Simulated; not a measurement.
# Fe2Sb4, PBE with spin-orbit coupling: a self-consistent calculation at fixed positions

Program: an electronic-structure code (development build), plane waves with its own PAW datasets. The cell matches entry 9012539 of the Crystallography Open Database, at 1.018 times its volume per atom.

## Input

Lengths are in Å, energies in eV and positions fractional. Keys for the starting density, mixing and convergence are left out.

```yaml
crystal:
  lattice:
    - [5.86802721, 0.0, 0.0]
    - [0.0, 6.57708386, 0.0]
    - [0.0, 0.0, 3.2166101]
  atoms:
    - { symbol: Fe, position: [0.0, 0.0, 0.0], spin: 4, spin_axis: [-0.32371, 0.38776, -0.86305] }
    - { symbol: Fe, position: [0.5, 0.5, 0.5], spin: 4, spin_axis: [-0.32371, 0.38776, -0.86305] }
    - { symbol: Sb, position: [0.188, 0.357, 0.0] }
    - { symbol: Sb, position: [0.812, 0.643, 0.0] }
    - { symbol: Sb, position: [0.688, 0.143, 0.5] }
    - { symbol: Sb, position: [0.312, 0.857, 0.5] }
kpoints:
  mp_grid: { grid: [3, 3, 6], shift: [0.5, 0.0, 0.5] }
magnetization:
  noncollinear: true
  spin_orbit: true
scf:
  occupations: { method: fermi_dirac }
hamiltonian:
  pseudopotentials: { kind: paw_fr }
  xc: pbe
basis:
  ecutwfc: 420
```

## Result

- Free energy: -34909.1490 eV per cell, -5818.1915 eV per atom (its zero depends on the PAW datasets)
- Energy extrapolated to zero smearing: -34909.0746 eV per cell
- Valence electrons: 92
- k-points at the start of the run: 27
- Spin: spinor wavefunctions
- Total spin moment of the cell: about (0.0, 0.0, 0.0) μB

Electrons near each atom are the smooth valence density's integral over a sphere (radii in Å: Fe 1.40, Sb 1.40). The spheres may overlap, only waves up to 11 Å⁻¹ are summed, and the values aren't ionic charges. The spin moments are the program's own, under a smooth weight round each atom that overlaps its neighbours', so an atom can show some of a neighbour's spin and they needn't add up to the total.

| Atom | Electrons | Spin moment (x, y, z), μB |
|---|---|---|
| Fe 1 | 15.84 | -0.02, -1.14, -0.28 |
| Fe 2 | 15.84 | 0.05, 1.13, 0.29 |
| Sb 3 | 13.19 | 0.00, -0.01, 0.00 |
| Sb 4 | 13.19 | 0.00, -0.01, 0.00 |
| Sb 5 | 13.19 | 0.00, 0.01, 0.00 |
| Sb 6 | 13.19 | 0.00, 0.01, 0.00 |

Long-wave Fourier components of the smooth valence density, as its integral over the cell times exp(-iG·r), in electrons:

| h k l | d, Å | Re | Im |
|---|---|---|---|
| 1 1 0 | 4.379 | 16.4 | 0.00 |
| 1 -1 0 | 4.379 | 16.4 | 0.00 |
| 0 2 0 | 3.288 | 15.6 | 0.00 |
| 2 0 0 | 2.934 | -2.14 | 0.00 |
| 0 1 1 | 2.890 | 1.04 | 0.00 |
| 0 1 -1 | 2.890 | 1.04 | 0.00 |
| 1 2 0 | 2.869 | 30.7 | 0.00 |
| 1 -2 0 | 2.869 | -30.7 | 0.00 |
| 1 0 1 | 2.821 | 35.0 | 0.00 |
| 1 0 -1 | 2.821 | 35.0 | 0.00 |
| 2 1 0 | 2.679 | -17.6 | 0.00 |
| 2 -1 0 | 2.679 | 17.6 | 0.00 |
| 1 1 1 | 2.592 | -22.5 | 0.00 |
| 1 1 -1 | 2.592 | -22.5 | 0.00 |

This state isn't known to be the ground state.
